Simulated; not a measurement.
# H3LuNiSi2As2Ta2, r2SCAN: a self-consistent calculation at fixed positions

Program: an electronic-structure code (development build), plane waves with its own PAW datasets. The cell is a stack of two films. It was generated, and needn't be a real material.

## Input

Lengths are in Å, energies in eV and positions fractional. Keys for the starting density, mixing and convergence are left out.

```yaml
crystal:
  lattice:
    - [3.444917, -0.004021, 0.000472]
    - [0.004021, -3.433141, -0.006565]
    - [0.001628, 0.022662, 11.877942]
  atoms:
    - { symbol: H, position: [0.706273, 0.343585, 0.059848] }
    - { symbol: H, position: [0.1794, 0.325451, 0.226802] }
    - { symbol: H, position: [0.185066, 0.856243, 0.077539] }
    - { symbol: Lu, position: [0.700546, 0.805778, 0.213166] }
    - { symbol: Ni, position: [0.250318, 0.315916, 0.07794] }
    - { symbol: Si, position: [0.646373, 0.720009, 0.875595] }
    - { symbol: Si, position: [0.070465, 0.271363, 0.878067] }
    - { symbol: As, position: [0.57963, 0.26404, 0.615215] }
    - { symbol: As, position: [0.077691, 0.773693, 0.481585] }
    - { symbol: Ta, position: [0.574305, 0.231896, 0.392614] }
    - { symbol: Ta, position: [0.05643, 0.710876, 0.707498] }
kpoints:
  mp_grid: { grid: [5, 5, 2], shift: [0.5, 0.0, 0.0] }
magnetization:
  spin_polarized: false
scf:
  occupations: { method: fermi_dirac }
  lower_state_search: "off"
hamiltonian:
  pseudopotentials: { kind: paw }
  xc: r2scan
basis:
  ecutwfc: 500
```

## Result

- Free energy: -51532.2031 eV per cell, -4684.7457 eV per atom (its zero depends on the PAW datasets)
- Energy extrapolated to zero smearing: -51532.1137 eV per cell
- Valence electrons: 110
- k-points at the start of the run: 26
- Spin: not polarised

Electrons near each atom are the smooth valence density's integral over a sphere (radii in Å: H 0.66, Lu 1.40, Ni 1.38, Si 1.40, As 1.40, Ta 1.40). The spheres may overlap, only waves up to 11 Å⁻¹ are summed, and the values aren't ionic charges.

| Atom | Electrons |
|---|---|
| H 1 | 0.68 |
| H 2 | 0.64 |
| H 3 | 0.69 |
| Lu 4 | 23.09 |
| Ni 5 | 18.05 |
| Si 6 | 3.82 |
| Si 7 | 3.88 |
| As 8 | 14.47 |
| As 9 | 14.45 |
| Ta 10 | 11.45 |
| Ta 11 | 11.48 |

Long-wave Fourier components of the smooth valence density, as its integral over the cell times exp(-iG·r), in electrons:

| h k l | d, Å | Re | Im |
|---|---|---|---|
| 0 0 1 | 11.878 | -9.95 | -16.3 |
| 0 0 2 | 5.939 | -2.46 | -24.6 |
| 0 0 3 | 3.959 | -8.04 | -6.09 |
| 1 0 0 | 3.445 | -4.51 | 4.18 |
| 0 1 0 | 3.433 | -0.65 | 3.16 |
| 1 0 1 | 3.309 | 9.76 | -0.16 |
| 1 0 -1 | 3.308 | -9.48 | -17.9 |
| 0 1 -1 | 3.301 | -11.8 | -0.01 |
| 0 1 1 | 3.295 | 1.70 | -13.1 |
| 1 0 2 | 2.980 | 2.55 | -18.5 |
| 1 0 -2 | 2.979 | 8.32 | -27.5 |
| 0 1 -2 | 2.977 | 0.89 | -23.7 |
| 0 0 4 | 2.970 | -0.14 | 10.7 |
| 0 1 2 | 2.967 | -11.1 | -15.0 |

This state isn't known to be the ground state.
